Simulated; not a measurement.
# Ta2Te2Ge2, r2SCAN: a self-consistent calculation at fixed positions

Program: an electronic-structure code (development build), plane waves with its own PAW datasets. The cell is a known structure type with other elements put in, then strained and with its atoms displaced. It was generated, and needn't be a real material.

## Input

Lengths are in Å, energies in eV and positions fractional. Keys for the starting density, mixing and convergence are left out.

```yaml
crystal:
  lattice:
    - [3.843566, -0.006781, -0.030655]
    - [-0.006781, 3.834828, -0.001753]
    - [-0.06733, -0.00385, 8.350768]
  atoms:
    - { symbol: Ta, position: [0.017062, 0.500408, 0.239632] }
    - { symbol: Ta, position: [0.468651, 0.022655, 0.763264] }
    - { symbol: Te, position: [0.968901, 0.499245, 0.611348] }
    - { symbol: Te, position: [0.517601, 0.030478, 0.381465] }
    - { symbol: Ge, position: [0.006064, 0.999496, 0.006323] }
    - { symbol: Ge, position: [0.513028, 0.482352, 0.998689] }
kpoints:
  mp_grid: { grid: [5, 5, 2], shift: [0.5, 0.0, 0.0] }
magnetization:
  spin_polarized: false
scf:
  occupations: { method: cold, width: 0.0822 }
  lower_state_search: "off"
hamiltonian:
  pseudopotentials: { kind: paw }
  xc: r2scan
basis:
  ecutwfc: 500
```

## Result

- Free energy: -42484.3634 eV per cell, -7080.7272 eV per atom (its zero depends on the PAW datasets)
- Energy extrapolated to zero smearing: -42484.3634 eV per cell
- Valence electrons: 86
- k-points at the start of the run: 26
- Spin: not polarised

Electrons near each atom are the smooth valence density's integral over a sphere (radii in Å: Ta 1.40, Te 1.40, Ge 1.40). The spheres may overlap, only waves up to 11 Å⁻¹ are summed, and the values aren't ionic charges.

| Atom | Electrons |
|---|---|
| Ta 1 | 11.10 |
| Ta 2 | 11.05 |
| Te 3 | 14.25 |
| Te 4 | 14.27 |
| Ge 5 | 13.18 |
| Ge 6 | 13.18 |

Long-wave Fourier components of the smooth valence density, as its integral over the cell times exp(-iG·r), in electrons:

| h k l | d, Å | Re | Im |
|---|---|---|---|
| 0 0 1 | 8.350 | 6.08 | -0.93 |
| 0 0 2 | 4.175 | 8.09 | -0.26 |
| 1 0 0 | 3.843 | 0.00 | 1.34 |
| 0 1 0 | 3.835 | -0.23 | -4.56 |
| 1 0 -1 | 3.513 | -0.45 | -0.34 |
| 0 1 -1 | 3.486 | 0.86 | -0.57 |
| 0 1 1 | 3.484 | 0.42 | 1.14 |
| 1 0 1 | 3.470 | -0.19 | -3.92 |
| 1 0 -2 | 2.850 | -0.17 | 23.0 |
| 0 1 -2 | 2.826 | -2.50 | -18.8 |
| 0 1 2 | 2.823 | 1.17 | 18.2 |
| 1 0 2 | 2.805 | 1.43 | -17.5 |
| 0 0 3 | 2.783 | 25.4 | -0.11 |
| 1 -1 0 | 2.719 | -10.0 | -5.78 |

This state isn't known to be the ground state.
